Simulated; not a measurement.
# Mg2Nd4Si4, r2SCAN: a self-consistent calculation at fixed positions

Program: an electronic-structure code (development build), plane waves with its own PAW datasets. The cell is a known structure type with other elements put in, at an estimated volume. It was generated, and needn't be a real material.

## Input

Lengths are in Å, energies in eV and positions fractional. Keys for the starting density, mixing and convergence are left out.

```yaml
crystal:
  lattice:
    - [7.231136, 0.0, 0.0]
    - [0.0, 7.231136, 0.0]
    - [0.0, 0.0, 4.245083]
  atoms:
    - { symbol: Mg, position: [0.0, 0.0, 0.0] }
    - { symbol: Mg, position: [0.5, 0.5, 0.0] }
    - { symbol: Nd, position: [0.1782, 0.6782, 0.5] }
    - { symbol: Nd, position: [0.3218, 0.1782, 0.5] }
    - { symbol: Nd, position: [0.8218, 0.3218, 0.5] }
    - { symbol: Nd, position: [0.6782, 0.8218, 0.5] }
    - { symbol: Si, position: [0.38163, 0.88163, 0.0] }
    - { symbol: Si, position: [0.11837, 0.38163, 0.0] }
    - { symbol: Si, position: [0.61837, 0.11837, 0.0] }
    - { symbol: Si, position: [0.88163, 0.61837, 0.0] }
kpoints:
  mp_grid: { grid: [3, 3, 4], shift: [0.5, 0.5, 0.5] }
magnetization:
  spin_polarized: false
scf:
  occupations: { method: cold, width: 0.2132 }
hamiltonian:
  pseudopotentials: { kind: paw }
  xc: r2scan
basis:
  ecutwfc: 500
```

## Result

- Free energy: -35784.8127 eV per cell, -3578.4813 eV per atom (its zero depends on the PAW datasets)
- Energy extrapolated to zero smearing: -35784.6684 eV per cell
- Valence electrons: 92
- k-points at the start of the run: 18 (the crystal's symmetry wasn't imposed)
- Spin: not polarised

Electrons near each atom are the smooth valence density's integral over a sphere (radii in Å: Mg 1.40, Nd 1.40, Si 1.40). The spheres may overlap, only waves up to 11 Å⁻¹ are summed, and the values aren't ionic charges.

| Atom | Electrons |
|---|---|
| Mg 1 | 8.96 |
| Mg 2 | 8.96 |
| Nd 3 | 11.56 |
| Nd 4 | 11.56 |
| Nd 5 | 11.56 |
| Nd 6 | 11.56 |
| Si 7 | 3.44 |
| Si 8 | 3.44 |
| Si 9 | 3.44 |
| Si 10 | 3.44 |

Long-wave Fourier components of the smooth valence density, as its integral over the cell times exp(-iG·r), in electrons:

| h k l | d, Å | Re | Im |
|---|---|---|---|
| 1 1 0 | 5.113 | 3.50 | 0.00 |
| 1 -1 0 | 5.113 | 3.50 | 0.00 |
| 0 0 1 | 4.245 | -11.9 | 0.00 |
| 0 2 0 | 3.616 | -3.92 | 0.00 |
| 2 0 0 | 3.616 | -3.92 | 0.00 |
| 1 1 1 | 3.266 | 17.2 | 0.00 |
| 1 1 -1 | 3.266 | 17.2 | 0.00 |
| 1 -1 1 | 3.266 | 17.2 | 0.00 |
| 1 -1 -1 | 3.266 | 17.2 | 0.00 |
| 1 2 0 | 3.234 | -16.3 | 0.00 |
| 1 -2 0 | 3.234 | 16.3 | 0.00 |
| 2 1 0 | 3.234 | 16.3 | 0.00 |
| 2 -1 0 | 3.234 | -16.3 | 0.00 |
| 0 2 1 | 2.752 | 28.1 | 0.03 |

This state isn't known to be the ground state.
